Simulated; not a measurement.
# Ge2Tl2Na4, PBEsol: a self-consistent calculation at fixed positions

Program: an electronic-structure code (development build), plane waves with its own PAW datasets. The cell is a known structure type with other elements put in, then strained and with its atoms displaced. It was generated, and needn't be a real material.

## Input

Lengths are in Å, energies in eV and positions fractional. Keys for the starting density, mixing and convergence are left out.

```yaml
crystal:
  lattice:
    - [4.838457, 4.006643, 0.051274]
    - [4.829675, -3.995762, 0.056118]
    - [-0.064258, 0.003591, -5.996823]
  atoms:
    - { symbol: Ge, position: [0.764931, 0.241102, 0.753491] }
    - { symbol: Ge, position: [0.229371, 0.778585, 0.243892] }
    - { symbol: Tl, position: [0.50322, 0.510946, 0.99524] }
    - { symbol: Tl, position: [0.496628, 0.498626, 0.516824] }
    - { symbol: Na, position: [0.319419, 0.020694, 0.74332] }
    - { symbol: Na, position: [0.682863, 0.956389, 0.248688] }
    - { symbol: Na, position: [0.02668, 0.315716, 0.243893] }
    - { symbol: Na, position: [0.973149, 0.683463, 0.751414] }
kpoints:
  mp_grid: { grid: [3, 3, 3], shift: [0.5, 0.0, 0.5] }
magnetization:
  spin_polarized: false
scf:
  occupations: { method: cold, width: 0.0121 }
  lower_state_search: "off"
hamiltonian:
  pseudopotentials: { kind: paw }
  xc: pbesol
basis:
  ecutwfc: 420
```

## Result

- Free energy: -37001.5174 eV per cell, -4625.1897 eV per atom (its zero depends on the PAW datasets)
- Energy extrapolated to zero smearing: -37001.5174 eV per cell
- Valence electrons: 90
- k-points at the start of the run: 14
- Spin: not polarised

Electrons near each atom are the smooth valence density's integral over a sphere (radii in Å: Ge 1.40, Tl 1.40, Na 1.40). The spheres may overlap, only waves up to 11 Å⁻¹ are summed, and the values aren't ionic charges.

| Atom | Electrons |
|---|---|
| Ge 1 | 12.84 |
| Ge 2 | 12.75 |
| Tl 3 | 11.47 |
| Tl 4 | 11.46 |
| Na 5 | 8.18 |
| Na 6 | 8.19 |
| Na 7 | 8.18 |
| Na 8 | 8.19 |

Long-wave Fourier components of the smooth valence density, as its integral over the cell times exp(-iG·r), in electrons:

| h k l | d, Å | Re | Im |
|---|---|---|---|
| 1 0 0 | 6.171 | -9.91 | 0.09 |
| 0 1 0 | 6.157 | -9.68 | 1.62 |
| 0 0 1 | 5.996 | 0.93 | 1.46 |
| 1 1 0 | 4.833 | 26.2 | -2.26 |
| 1 0 -1 | 4.328 | 12.2 | 2.26 |
| 0 1 -1 | 4.328 | -12.3 | 3.25 |
| 1 0 1 | 4.273 | -11.1 | -1.23 |
| 0 1 1 | 4.264 | 11.6 | -1.72 |
| 1 -1 0 | 4.001 | -10.9 | -0.93 |
| 1 1 -1 | 3.804 | 1.15 | -2.83 |
| 1 1 1 | 3.723 | 0.04 | 0.97 |
| 1 -1 1 | 3.330 | 21.5 | 0.27 |
| 1 -1 -1 | 3.326 | -22.5 | 1.17 |
| 2 0 0 | 3.086 | -0.96 | -0.51 |

This state isn't known to be the ground state.
